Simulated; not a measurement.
# Pr2Pd6Ir6Ti2, a composed functional: a self-consistent calculation at fixed positions

Program: an electronic-structure code (development build), plane waves with its own PAW datasets. The cell is a stack of two films. It was generated, and needn't be a real material.

## Input

Lengths are in Å, energies in eV and positions fractional. Keys for the starting density, mixing and convergence are left out.

```yaml
crystal:
  lattice:
    - [3.962327, -0.015705, -0.096646]
    - [-0.015705, 3.991577, 0.077824]
    - [-0.409146, 0.329464, 16.969612]
  atoms:
    - { symbol: Pr, position: [0.666203, 0.479265, 0.201147] }
    - { symbol: Pr, position: [0.659744, 0.468678, 0.460218] }
    - { symbol: Pd, position: [0.180904, 0.481373, 0.064599] }
    - { symbol: Pd, position: [0.146818, 0.496072, 0.337305] }
    - { symbol: Pd, position: [0.18385, 0.950212, 0.202532] }
    - { symbol: Pd, position: [0.173145, 0.964722, 0.455236] }
    - { symbol: Pd, position: [0.643903, 0.968981, 0.061645] }
    - { symbol: Pd, position: [0.686509, 0.977307, 0.319958] }
    - { symbol: Ir, position: [0.881924, 0.61166, 0.709027] }
    - { symbol: Ir, position: [0.865079, 0.570198, 0.92546] }
    - { symbol: Ir, position: [0.355309, 0.119486, 0.720559] }
    - { symbol: Ir, position: [0.371579, 0.135472, 0.929958] }
    - { symbol: Ir, position: [0.325753, 0.590498, 0.606828] }
    - { symbol: Ir, position: [0.342733, 0.613583, 0.816844] }
    - { symbol: Ti, position: [0.835956, 0.093392, 0.604736] }
    - { symbol: Ti, position: [0.878734, 0.098975, 0.826742] }
kpoints:
  mp_grid: { grid: [5, 5, 1], shift: [0.0, 0.0, 0.5] }
magnetization:
  spin_polarized: false
scf:
  occupations: { method: methfessel_paxton, width: 0.0771 }
  lower_state_search: "off"
hamiltonian:
  pseudopotentials: { kind: paw }
  xc:
    exchange: { pbe: { weight: 1.0, kappa: 1.21, mu: 0.1873 } }
    correlation: pbe
basis:
  ecutwfc: 420
```

## Result

- Free energy: -131867.3577 eV per cell, -8241.7099 eV per atom (its zero depends on the PAW datasets)
- Energy extrapolated to zero smearing: -131867.3601 eV per cell
- Valence electrons: 260
- k-points at the start of the run: 13
- Spin: not polarised

Electrons near each atom are the smooth valence density's integral over a sphere (radii in Å: Pr 1.40, Pd 1.40, Ir 1.40, Ti 1.40). The spheres may overlap, only waves up to 11 Å⁻¹ are summed, and the values aren't ionic charges.

| Atom | Electrons |
|---|---|
| Pr 1 | 10.63 |
| Pr 2 | 10.65 |
| Pd 3 | 17.25 |
| Pd 4 | 17.38 |
| Pd 5 | 17.38 |
| Pd 6 | 17.39 |
| Pd 7 | 17.27 |
| Pd 8 | 17.38 |
| Ir 9 | 16.23 |
| Ir 10 | 16.01 |
| Ir 11 | 16.21 |
| Ir 12 | 16.03 |
| Ir 13 | 16.05 |
| Ir 14 | 16.27 |
| Ti 15 | 10.99 |
| Ti 16 | 11.34 |

Long-wave Fourier components of the smooth valence density, as its integral over the cell times exp(-iG·r), in electrons:

| h k l | d, Å | Re | Im |
|---|---|---|---|
| 0 0 1 | 16.945 | 8.26 | 8.57 |
| 0 0 2 | 8.473 | -13.3 | 8.53 |
| 0 0 3 | 5.648 | 14.8 | -6.81 |
| 0 0 4 | 4.236 | -7.12 | -0.49 |
| 0 1 0 | 3.989 | 2.43 | 7.83 |
| 1 0 0 | 3.959 | 3.85 | -20.5 |
| 0 1 1 | 3.917 | 0.97 | -18.2 |
| 1 0 -1 | 3.897 | -7.59 | 7.43 |
| 0 1 -1 | 3.850 | -6.31 | 8.64 |
| 1 0 1 | 3.814 | -5.68 | 0.15 |
| 0 1 2 | 3.664 | 1.95 | -5.55 |
| 1 0 -2 | 3.655 | -0.71 | -4.35 |
| 0 1 -2 | 3.557 | -5.95 | -5.32 |
| 1 0 2 | 3.522 | -4.68 | 5.56 |

This state isn't known to be the ground state.
